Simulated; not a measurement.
# YTl3, a composed functional: a self-consistent calculation at fixed positions

Program: an electronic-structure code (development build), plane waves with its own PAW datasets. The cell is a known structure type with other elements put in, at an estimated volume. It was generated, and needn't be a real material.

## Input

Lengths are in Å, energies in eV and positions fractional. Keys for the starting density, mixing and convergence are left out.

```yaml
crystal:
  lattice:
    - [4.686437, 0.0, 0.0]
    - [0.0, 4.686437, 0.0]
    - [0.0, 0.0, 4.686437]
  atoms:
    - { symbol: "Y", position: [0.0, 0.0, 0.0] }
    - { symbol: Tl, position: [0.0, 0.5, 0.5] }
    - { symbol: Tl, position: [0.5, 0.0, 0.5] }
    - { symbol: Tl, position: [0.5, 0.5, 0.0] }
kpoints:
  mp_grid: { grid: [4, 4, 4], shift: [0.0, 0.0, 0.0] }
magnetization:
  spin_polarized: false
scf:
  occupations: { method: cold, width: 0.1824 }
  lower_state_search: "off"
hamiltonian:
  pseudopotentials: { kind: paw }
  xc: { exchange: r2scan, correlation: pbe }
basis:
  ecutwfc: 500
```

## Result

- Free energy: -38230.8775 eV per cell, -9557.7194 eV per atom (its zero depends on the PAW datasets)
- Energy extrapolated to zero smearing: -38230.8730 eV per cell
- Valence electrons: 50
- k-points at the start of the run: 10
- Spin: not polarised

Electrons near each atom are the smooth valence density's integral over a sphere (radii in Å: Y 1.40, Tl 1.40). The spheres may overlap, only waves up to 11 Å⁻¹ are summed, and the values aren't ionic charges.

| Atom | Electrons |
|---|---|
| Y 1 | 8.80 |
| Tl 2 | 11.36 |
| Tl 3 | 11.36 |
| Tl 4 | 11.36 |

Long-wave Fourier components of the smooth valence density, as its integral over the cell times exp(-iG·r), in electrons:

| h k l | d, Å | Re | Im |
|---|---|---|---|
| 0 0 1 | 4.686 | -2.11 | 0.00 |
| 0 1 0 | 4.686 | -2.11 | 0.00 |
| 1 0 0 | 4.686 | -2.11 | 0.00 |
| 0 1 1 | 3.314 | -1.97 | 0.00 |
| 0 1 -1 | 3.314 | -1.97 | 0.00 |
| 1 0 1 | 3.314 | -1.97 | 0.00 |
| 1 0 -1 | 3.314 | -1.97 | 0.00 |
| 1 1 0 | 3.314 | -1.97 | 0.00 |
| 1 -1 0 | 3.314 | -1.97 | 0.00 |
| 1 1 1 | 2.706 | 22.9 | 0.00 |
| 1 1 -1 | 2.706 | 22.9 | 0.00 |
| 1 -1 1 | 2.706 | 22.9 | 0.00 |
| 1 -1 -1 | 2.706 | 22.9 | 0.00 |
| 0 0 2 | 2.343 | 18.7 | 0.00 |

This state isn't known to be the ground state.
